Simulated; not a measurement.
# Co2Si2La, revPBE: a self-consistent calculation at fixed positions

Program: an electronic-structure code (development build), plane waves with its own PAW datasets. The cell is a known structure type with other elements put in, at an estimated volume. It was generated, and needn't be a real material.

## Input

Lengths are in Å, energies in eV and positions fractional. Keys for the starting density, mixing and convergence are left out.

```yaml
crystal:
  lattice:
    - [0.0, 4.171625, 0.0]
    - [4.171625, 0.0, 0.0]
    - [2.085812, 2.085812, -4.997059]
  atoms:
    - { symbol: Co, position: [0.75, 0.25, 0.5] }
    - { symbol: Co, position: [0.25, 0.75, 0.5] }
    - { symbol: Si, position: [0.375, 0.375, 0.25] }
    - { symbol: Si, position: [0.625, 0.625, 0.75] }
    - { symbol: La, position: [0.0, 0.0, 0.0] }
kpoints:
  mp_grid: { grid: [5, 5, 4], shift: [0.0, 0.0, 0.0] }
magnetization:
  spin_polarized: false
scf:
  occupations: { method: methfessel_paxton, width: 0.273 }
  lower_state_search: "off"
hamiltonian:
  pseudopotentials: { kind: paw }
  xc: revpbe
basis:
  ecutwfc: 420
```

## Result

- Free energy: -17795.4222 eV per cell, -3559.0844 eV per atom (its zero depends on the PAW datasets)
- Energy extrapolated to zero smearing: -17795.4182 eV per cell
- Valence electrons: 53
- k-points at the start of the run: 33
- Spin: not polarised

Electrons near each atom are the smooth valence density's integral over a sphere (radii in Å: Co 1.39, Si 1.40, La 1.40). The spheres may overlap, only waves up to 11 Å⁻¹ are summed, and the values aren't ionic charges.

| Atom | Electrons |
|---|---|
| Co 1 | 16.71 |
| Co 2 | 16.71 |
| Si 3 | 3.58 |
| Si 4 | 3.58 |
| La 5 | 8.25 |

Long-wave Fourier components of the smooth valence density, as its integral over the cell times exp(-iG·r), in electrons:

| h k l | d, Å | Re | Im |
|---|---|---|---|
| 0 0 1 | 4.997 | -22.9 | 0.00 |
| 0 1 0 | 3.850 | 3.10 | 0.00 |
| 0 1 1 | 3.850 | 3.10 | 0.00 |
| 1 0 0 | 3.850 | 3.10 | 0.00 |
| 1 0 1 | 3.850 | 3.10 | 0.00 |
| 1 1 1 | 2.950 | -19.2 | 0.00 |
| 1 -1 0 | 2.950 | -19.2 | 0.00 |
| 0 1 2 | 2.603 | 3.93 | 0.00 |
| 0 1 -1 | 2.603 | 3.93 | 0.00 |
| 1 0 2 | 2.603 | 3.93 | 0.00 |
| 1 0 -1 | 2.603 | 3.93 | 0.00 |
| 1 1 0 | 2.540 | 25.7 | 0.00 |
| 1 1 2 | 2.540 | 25.7 | 0.00 |
| 1 -1 1 | 2.540 | 25.7 | 0.00 |

This state isn't known to be the ground state.
